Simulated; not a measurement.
# PtF6Zn, PBE: a self-consistent calculation at fixed positions

Program: an electronic-structure code (development build), plane waves with its own PAW datasets. The cell is strained, with displaced atoms. It was generated, and needn't be a real material.

## Input

Lengths are in Å, energies in eV and positions fractional. Keys for the starting density, mixing and convergence are left out.

```yaml
crystal:
  lattice:
    - [2.461037, 4.307871, 0.040043]
    - [-2.481628, 4.319759, 0.047907]
    - [-0.000411, -2.828906, 4.535294]
  atoms:
    - { symbol: Pt, position: [0.062555, 0.970621, 0.973565] }
    - { symbol: F, position: [0.249807, 0.646895, 0.7587] }
    - { symbol: F, position: [0.904683, 0.248591, 0.778851] }
    - { symbol: F, position: [0.705928, 0.8589, 0.773988] }
    - { symbol: F, position: [0.833048, 0.345195, 0.224639] }
    - { symbol: F, position: [0.16848, 0.779211, 0.247166] }
    - { symbol: F, position: [0.371822, 0.150868, 0.223532] }
    - { symbol: Zn, position: [0.546527, 0.522426, 0.507315] }
kpoints:
  mp_grid: { grid: [5, 5, 4], shift: [0.0, 0.5, 0.0] }
magnetization:
  spin_polarized: false
scf:
  occupations: { method: gaussian, width: 0.1069 }
  lower_state_search: "off"
hamiltonian:
  pseudopotentials: { kind: paw }
  xc: pbe
basis:
  ecutwfc: 420
```

## Result

- Free energy: -20684.4608 eV per cell, -2585.5576 eV per atom (its zero depends on the PAW datasets)
- Energy extrapolated to zero smearing: -20684.4608 eV per cell
- Valence electrons: 72
- k-points at the start of the run: 51
- Spin: not polarised

Electrons near each atom are the smooth valence density's integral over a sphere (radii in Å: Pt 1.40, F 0.96, Zn 1.40). The spheres may overlap, only waves up to 11 Å⁻¹ are summed, and the values aren't ionic charges.

| Atom | Electrons |
|---|---|
| Pt 1 | 19.73 |
| F 2 | 7.14 |
| F 3 | 6.89 |
| F 4 | 6.84 |
| F 5 | 6.79 |
| F 6 | 6.82 |
| F 7 | 6.81 |
| Zn 8 | 11.52 |

Long-wave Fourier components of the smooth valence density, as the integral over the cell of the density times exp(-iG·r), in electrons:

| h k l | d, Å | Re | Im |
|---|---|---|---|
| 0 0 1 | 4.564 | 8.44 | 2.59 |
| 0 1 0 | 4.115 | 4.98 | 3.16 |
| 1 0 0 | 4.094 | 8.26 | -3.47 |
| 1 1 -1 | 4.090 | 6.78 | -2.53 |
| 1 1 0 | 3.683 | 25.3 | -7.93 |
| 0 1 -1 | 3.619 | 28.8 | -1.23 |
| 1 0 -1 | 3.617 | 26.8 | -8.91 |
| 0 1 1 | 2.694 | 10.9 | -0.43 |
| 1 0 1 | 2.683 | 10.8 | -2.51 |
| 1 1 -2 | 2.655 | 11.6 | -7.40 |
| 1 2 -1 | 2.491 | -0.96 | -0.17 |
| 2 1 -1 | 2.480 | 4.80 | -6.28 |
| 1 -1 0 | 2.471 | 3.28 | -3.19 |
| 1 1 1 | 2.333 | -1.43 | 2.51 |

This state isn't known to be the ground state.
